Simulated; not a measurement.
# LaAgCs2H6, r2SCAN: a self-consistent calculation at fixed positions

Program: an electronic-structure code (development build), plane waves with its own PAW datasets. The cell is a known structure type with other elements put in, at an estimated volume. It was generated, and needn't be a real material.

## Input

Lengths are in Å, energies in eV and positions fractional. Keys for the starting density, mixing and convergence are left out.

```yaml
crystal:
  lattice:
    - [0.0, 4.610748, 4.610748]
    - [4.610748, 0.0, 4.610748]
    - [4.610748, 4.610748, 0.0]
  atoms:
    - { symbol: La, position: [0.0, 0.0, 0.0] }
    - { symbol: Ag, position: [0.5, 0.5, 0.5] }
    - { symbol: Cs, position: [0.25, 0.25, 0.25] }
    - { symbol: Cs, position: [0.75, 0.75, 0.75] }
    - { symbol: H, position: [0.25055, 0.74945, 0.25055] }
    - { symbol: H, position: [0.25055, 0.74945, 0.74945] }
    - { symbol: H, position: [0.74945, 0.25055, 0.74945] }
    - { symbol: H, position: [0.74945, 0.25055, 0.25055] }
    - { symbol: H, position: [0.25055, 0.25055, 0.74945] }
    - { symbol: H, position: [0.74945, 0.74945, 0.25055] }
kpoints:
  mp_grid: { grid: [4, 4, 4], shift: [0.0, 0.0, 0.0] }
magnetization:
  spin_polarized: false
scf:
  occupations: { method: fermi_dirac }
  lower_state_search: "off"
hamiltonian:
  pseudopotentials: { kind: paw }
  xc: r2scan
basis:
  ecutwfc: 500
```

## Result

- Free energy: -25337.3892 eV per cell, -2533.7389 eV per atom (its zero depends on the PAW datasets)
- Energy extrapolated to zero smearing: -25337.3891 eV per cell
- Valence electrons: 54
- k-points at the start of the run: 8
- Spin: not polarised

Electrons near each atom are the smooth valence density's integral over a sphere (radii in Å: La 1.40, Ag 1.40, Cs 1.40, H 0.66). The spheres may overlap, only waves up to 11 Å⁻¹ are summed, and the values aren't ionic charges.

| Atom | Electrons |
|---|---|
| La 1 | 8.14 |
| Ag 2 | 17.84 |
| Cs 3 | 6.68 |
| Cs 4 | 6.68 |
| H 5 | 0.64 |
| H 6 | 0.64 |
| H 7 | 0.64 |
| H 8 | 0.64 |
| H 9 | 0.64 |
| H 10 | 0.64 |

Long-wave Fourier components of the smooth valence density, as its integral over the cell times exp(-iG·r), in electrons:

| h k l | d, Å | Re | Im |
|---|---|---|---|
| 0 0 1 | 5.324 | -9.11 | 0.00 |
| 0 1 0 | 5.324 | -9.11 | 0.00 |
| 1 0 0 | 5.324 | -9.11 | 0.00 |
| 1 1 1 | 5.324 | -9.11 | 0.00 |
| 0 1 1 | 4.611 | 13.7 | 0.00 |
| 1 0 1 | 4.611 | 13.7 | 0.00 |
| 1 1 0 | 4.611 | 13.7 | 0.00 |
| 0 1 -1 | 3.260 | 23.2 | 0.00 |
| 1 0 -1 | 3.260 | 23.2 | 0.00 |
| 1 1 2 | 3.260 | 23.2 | 0.00 |
| 1 2 1 | 3.260 | 23.2 | 0.00 |
| 1 -1 0 | 3.260 | 23.2 | 0.00 |
| 2 1 1 | 3.260 | 23.2 | 0.00 |
| 0 1 2 | 2.780 | -8.37 | 0.00 |

This state isn't known to be the ground state.
